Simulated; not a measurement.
# Sm2Ge3Cr6, PBE: a self-consistent calculation at fixed positions

Program: an electronic-structure code (development build), plane waves with its own PAW datasets. The cell is a known structure type with other elements put in, then strained and with its atoms displaced. It was generated, and needn't be a real material.

## Input

Lengths are in Å, energies in eV and positions fractional. Keys for the starting density, mixing and convergence are left out.

```yaml
crystal:
  lattice:
    - [7.701408, -0.025527, 0.02156]
    - [-3.872811, 6.636663, -0.003031]
    - [0.011544, 0.004791, 4.118999]
  atoms:
    - { symbol: Sm, position: [0.372289, 0.682431, 0.002914], spin: 5.0 }
    - { symbol: Sm, position: [0.66678, 0.319021, 0.978519], spin: 5.0 }
    - { symbol: Ge, position: [0.351443, 0.988165, 0.496533] }
    - { symbol: Ge, position: [0.640248, 0.609981, 0.498633] }
    - { symbol: Ge, position: [0.997123, 0.371211, 0.494564] }
    - { symbol: Cr, position: [0.700994, 0.970321, 0.507294], spin: -3.0 }
    - { symbol: Cr, position: [0.288065, 0.257154, 0.500427], spin: 3.0 }
    - { symbol: Cr, position: [0.009255, 0.703095, 0.473701], spin: -3.0 }
    - { symbol: Cr, position: [0.172929, 0.99477, 0.952294], spin: -3.0 }
    - { symbol: Cr, position: [0.803236, 0.805652, 0.011148], spin: 3.0 }
    - { symbol: Cr, position: [0.013772, 0.174879, 0.00878], spin: 3.0 }
kpoints:
  mp_grid: { grid: [3, 3, 5], shift: [0.0, 0.0, 0.0] }
magnetization:
  spin_polarized: true
scf:
  occupations: { method: fermi_dirac, width: 0.0141 }
hamiltonian:
  pseudopotentials: { kind: paw }
  xc: pbe
basis:
  ecutwfc: 420
```

## Result

- Free energy: -49638.7128 eV per cell, -4512.6103 eV per atom (its zero depends on the PAW datasets)
- Energy extrapolated to zero smearing: -49638.7025 eV per cell
- Valence electrons: 158
- k-points at the start of the run: 23
- Spin: collinear
- Total spin moment of the cell: about 7.9 μB

Electrons near each atom are the smooth valence density's integral over a sphere (radii in Å: Sm 1.40, Ge 1.40, Cr 1.40). The spheres may overlap, only waves up to 11 Å⁻¹ are summed, and the values aren't ionic charges. The spin moments are the program's own, from other spheres that don't overlap.

| Atom | Electrons | Spin moment, μB |
|---|---|---|
| Sm 1 | 13.75 | 5.49 |
| Sm 2 | 13.74 | 5.52 |
| Ge 3 | 13.39 | 0.01 |
| Ge 4 | 13.28 | -0.05 |
| Ge 5 | 13.12 | 0.06 |
| Cr 6 | 13.14 | -3.01 |
| Cr 7 | 13.23 | 2.54 |
| Cr 8 | 13.24 | -2.73 |
| Cr 9 | 13.65 | -0.53 |
| Cr 10 | 13.54 | 2.00 |
| Cr 11 | 13.47 | -1.52 |

Long-wave Fourier components of the smooth valence density, as its integral over the cell times exp(-iG·r), in electrons:

| h k l | d, Å | Re | Im |
|---|---|---|---|
| 1 -1 0 | 6.677 | 13.9 | -3.73 |
| 1 0 0 | 6.639 | 9.30 | 0.53 |
| 0 1 0 | 6.624 | 13.8 | 2.79 |
| 0 0 1 | 4.119 | -11.9 | 1.21 |
| 2 -1 0 | 3.851 | -10.3 | 9.00 |
| 1 -2 0 | 3.842 | -0.08 | -9.15 |
| 1 1 0 | 3.820 | -9.65 | -20.6 |
| 1 -1 1 | 3.511 | 11.9 | 5.53 |
| 1 0 1 | 3.510 | 5.67 | 0.51 |
| 0 1 1 | 3.502 | 10.9 | 2.80 |
| 1 -1 -1 | 3.500 | 6.75 | 4.56 |
| 0 1 -1 | 3.494 | 5.15 | -3.40 |
| 1 0 -1 | 3.491 | 2.80 | 4.35 |
| 2 -2 0 | 3.339 | -10.8 | 0.25 |

This state isn't known to be the ground state. An open f shell has many self-consistent states, and a run often ends in a higher one.
